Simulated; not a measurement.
# La4Ni4Sn4, r2SCAN: a self-consistent calculation at fixed positions

Program: an electronic-structure code (development build), plane waves with its own PAW datasets. The cell is a known structure type with other elements put in, at an estimated volume. It was generated, and needn't be a real material.

## Input

Lengths are in Å, energies in eV and positions fractional. Keys for the starting density, mixing and convergence are left out.

```yaml
crystal:
  lattice:
    - [7.483999, 0.0, 0.0]
    - [0.0, 7.558422, 0.0]
    - [0.0, 0.0, 4.565517]
  atoms:
    - { symbol: La, position: [0.48165, 0.19701, 0.75] }
    - { symbol: La, position: [0.51835, 0.80299, 0.25] }
    - { symbol: La, position: [0.01835, 0.69701, 0.25] }
    - { symbol: La, position: [0.98165, 0.30299, 0.75] }
    - { symbol: Ni, position: [0.6892, 0.5821, 0.7479] }
    - { symbol: Ni, position: [0.3108, 0.4179, 0.2479] }
    - { symbol: Ni, position: [0.8108, 0.0821, 0.2479] }
    - { symbol: Ni, position: [0.1892, 0.9179, 0.7479] }
    - { symbol: Sn, position: [0.81428, 0.90024, 0.7567] }
    - { symbol: Sn, position: [0.18572, 0.09976, 0.2567] }
    - { symbol: Sn, position: [0.68572, 0.40024, 0.2567] }
    - { symbol: Sn, position: [0.31428, 0.59976, 0.7567] }
kpoints:
  mp_grid: { grid: [3, 3, 4], shift: [0.5, 0.5, 0.5] }
magnetization:
  spin_polarized: false
scf:
  occupations: { method: fermi_dirac, width: 0.0285 }
  lower_state_search: "off"
hamiltonian:
  pseudopotentials: { kind: paw }
  xc: r2scan
basis:
  ecutwfc: 500
```

## Result

- Free energy: -72601.7129 eV per cell, -6050.1427 eV per atom (its zero depends on the PAW datasets)
- Energy extrapolated to zero smearing: -72601.6871 eV per cell
- Valence electrons: 172
- k-points at the start of the run: 8
- Spin: not polarised

Electrons near each atom are the smooth valence density's integral over a sphere (radii in Å: La 1.40, Ni 1.38, Sn 1.40). The spheres may overlap, only waves up to 11 Å⁻¹ are summed, and the values aren't ionic charges.

| Atom | Electrons |
|---|---|
| La 1 | 8.28 |
| La 2 | 8.28 |
| La 3 | 8.28 |
| La 4 | 8.28 |
| Ni 5 | 17.65 |
| Ni 6 | 17.65 |
| Ni 7 | 17.65 |
| Ni 8 | 17.65 |
| Sn 9 | 12.52 |
| Sn 10 | 12.52 |
| Sn 11 | 12.52 |
| Sn 12 | 12.52 |

Long-wave Fourier components of the smooth valence density, as its integral over the cell times exp(-iG·r), in electrons:

| h k l | d, Å | Re | Im |
|---|---|---|---|
| 1 1 0 | 5.318 | 26.1 | 0.00 |
| 1 -1 0 | 5.318 | 26.1 | 0.00 |
| 0 1 1 | 3.908 | -31.5 | 0.59 |
| 0 1 -1 | 3.908 | 31.5 | 0.59 |
| 0 2 0 | 3.779 | 25.3 | 0.00 |
| 2 0 0 | 3.742 | -48.9 | 0.00 |
| 1 1 1 | 3.464 | 20.4 | 1.78 |
| 1 1 -1 | 3.464 | -20.4 | 1.78 |
| 1 -1 1 | 3.464 | 20.4 | 1.78 |
| 1 -1 -1 | 3.464 | -20.4 | 1.78 |
| 1 2 0 | 3.373 | 13.0 | 0.00 |
| 1 -2 0 | 3.373 | -13.0 | 0.00 |
| 2 1 0 | 3.353 | 8.50 | 0.00 |
| 2 -1 0 | 3.353 | -8.50 | 0.00 |

This state isn't known to be the ground state.
